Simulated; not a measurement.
# Sc3GeB, a composed functional: a self-consistent calculation at fixed positions

Program: an electronic-structure code (development build), plane waves with its own PAW datasets. The cell is a known structure type with other elements put in, at an estimated volume, with no exact symmetry. It was generated, and needn't be a real material.

## Input

Lengths are in Å, energies in eV and positions fractional. Keys for the starting density, mixing and convergence are left out.

```yaml
crystal:
  lattice:
    - [4.43795719, -0.08900321, 0.02380832]
    - [-0.08900321, 4.3225846, -0.08918968]
    - [0.02380832, -0.08918968, 4.4009379]
  atoms:
    - { symbol: Sc, position: [0.991228, 0.478334, 0.474196] }
    - { symbol: Sc, position: [0.515216, 0.008825, 0.48514] }
    - { symbol: Sc, position: [0.477067, 0.504471, 0.037824] }
    - { symbol: Ge, position: [0.007293, 0.965437, 0.987154] }
    - { symbol: B, position: [0.505132, 0.522325, 0.505532] }
kpoints:
  mp_grid: { grid: [4, 4, 4], shift: [0.0, 0.0, 0.0] }
magnetization:
  spin_polarized: false
scf:
  occupations: { method: tetrahedron }
  lower_state_search: "off"
hamiltonian:
  pseudopotentials: { kind: paw }
  xc: { exchange: pbe, correlation: lda }
basis:
  ecutwfc: 420
```

## Result

- Free energy: -10965.4536 eV per cell, -2193.0907 eV per atom (its zero depends on the PAW datasets)
- Valence electrons: 50
- k-points at the start of the run: 36
- Spin: not polarised

Electrons near each atom are the smooth valence density's integral over a sphere (radii in Å: Sc 1.40, Ge 1.40, B 1.15). The spheres may overlap, only waves up to 11 Å⁻¹ are summed, and the values aren't ionic charges.

| Atom | Electrons |
|---|---|
| Sc 1 | 9.86 |
| Sc 2 | 9.94 |
| Sc 3 | 9.92 |
| Ge 4 | 13.01 |
| B 5 | 3.33 |

Long-wave Fourier components of the smooth valence density, as its integral over the cell times exp(-iG·r), in electrons:

| h k l | d, Å | Re | Im |
|---|---|---|---|
| 1 0 0 | 4.435 | 1.10 | -0.40 |
| 0 0 1 | 4.398 | 0.88 | -3.07 |
| 0 1 0 | 4.317 | 0.83 | 1.51 |
| 1 -1 0 | 3.158 | 4.82 | -0.51 |
| 0 1 -1 | 3.145 | 5.32 | 0.57 |
| 1 0 1 | 3.138 | 5.40 | -0.55 |
| 1 0 -1 | 3.108 | 5.51 | -4.27 |
| 1 1 0 | 3.033 | 5.10 | 1.87 |
| 0 1 1 | 3.020 | 4.57 | 5.93 |
| 1 -1 1 | 2.611 | 24.3 | -1.33 |
| 1 1 -1 | 2.523 | 23.3 | 1.70 |
| 1 -1 -1 | 2.522 | 22.7 | -2.91 |
| 1 1 1 | 2.472 | 22.8 | 3.22 |
| 2 0 0 | 2.217 | 22.4 | 0.15 |

This state isn't known to be the ground state.
